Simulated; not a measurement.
# Se2CrCu, PBEsol with spin-orbit coupling: a self-consistent calculation at fixed positions

Program: an electronic-structure code (development build), plane waves with its own PAW datasets. The cell is strained, with displaced atoms. It was generated, and needn't be a real material.

## Input

Lengths are in Å, energies in eV and positions fractional. Keys for the starting density, mixing and convergence are left out.

```yaml
crystal:
  lattice:
    - [3.777553, -0.002212, -0.013909]
    - [-1.890692, 3.228419, -0.032239]
    - [-1.913846, 0.997387, 6.350164]
  atoms:
    - { symbol: Se, position: [0.25831, 0.744123, 0.77769] }
    - { symbol: Cr, position: [0.989798, 0.00026, 0.002685], spin: 3, spin_axis: [-0.75515, 0.57655, -0.31199] }
    - { symbol: Cu, position: [0.156762, 0.856533, 0.437222], spin: 1, spin_axis: [-0.75515, 0.57655, -0.31199] }
    - { symbol: Se, position: [0.7347, 0.258507, 0.215428] }
kpoints:
  mp_grid: { grid: [6, 6, 3], shift: [0.0, 0.0, 0.0] }
magnetization:
  noncollinear: true
  spin_orbit: true
scf:
  occupations: { method: fermi_dirac, width: 0.0205 }
hamiltonian:
  pseudopotentials: { kind: paw_fr }
  xc: pbesol
basis:
  ecutwfc: 420
```

## Result

- Free energy: -20788.1486 eV per cell, -5197.0371 eV per atom (its zero depends on the PAW datasets)
- Energy extrapolated to zero smearing: -20788.1483 eV per cell
- Valence electrons: 65
- k-points at the start of the run: 108
- Spin: spinor wavefunctions
- Total spin moment of the cell: about (-2.3, 1.7, -0.9) μB

Electrons near each atom are the smooth valence density's integral over a sphere (radii in Å: Se 1.40, Cr 1.40, Cu 1.40). The spheres may overlap, only waves up to 11 Å⁻¹ are summed, and the values aren't ionic charges. The spin moments are the program's own, under a smooth weight round each atom that overlaps its neighbours', so an atom can show some of a neighbour's spin and they needn't add up to the total.

| Atom | Electrons | Spin moment (x, y, z), μB |
|---|---|---|
| Se 1 | 15.22 | 0.04, -0.03, 0.02 |
| Cr 2 | 13.22 | -2.05, 1.56, -0.85 |
| Cu 3 | 18.66 | 0.01, -0.01, 0.00 |
| Se 4 | 15.18 | -0.01, 0.00, 0.00 |

Long-wave Fourier components of the smooth valence density, as its integral over the cell times exp(-iG·r), in electrons:

| h k l | d, Å | Re | Im |
|---|---|---|---|
| 0 0 1 | 6.355 | 1.81 | -6.85 |
| 1 -1 -1 | 3.212 | 17.7 | 12.1 |
| 1 0 0 | 3.201 | 16.3 | -11.9 |
| 0 1 0 | 3.194 | 18.0 | 11.7 |
| 0 0 2 | 3.177 | -0.61 | 9.34 |
| 1 0 -1 | 3.101 | -15.4 | 15.3 |
| 1 -1 0 | 3.092 | -17.1 | -14.0 |
| 0 1 1 | 3.034 | -16.2 | -14.5 |
| 0 1 -1 | 2.703 | 16.2 | -7.17 |
| 1 -1 -2 | 2.684 | 15.6 | -5.58 |
| 1 0 1 | 2.666 | 16.4 | 8.89 |
| 1 0 -2 | 2.501 | -0.49 | -12.0 |
| 1 -1 1 | 2.486 | 1.21 | 13.2 |
| 0 1 2 | 2.434 | 0.10 | 12.4 |

This state isn't known to be the ground state.
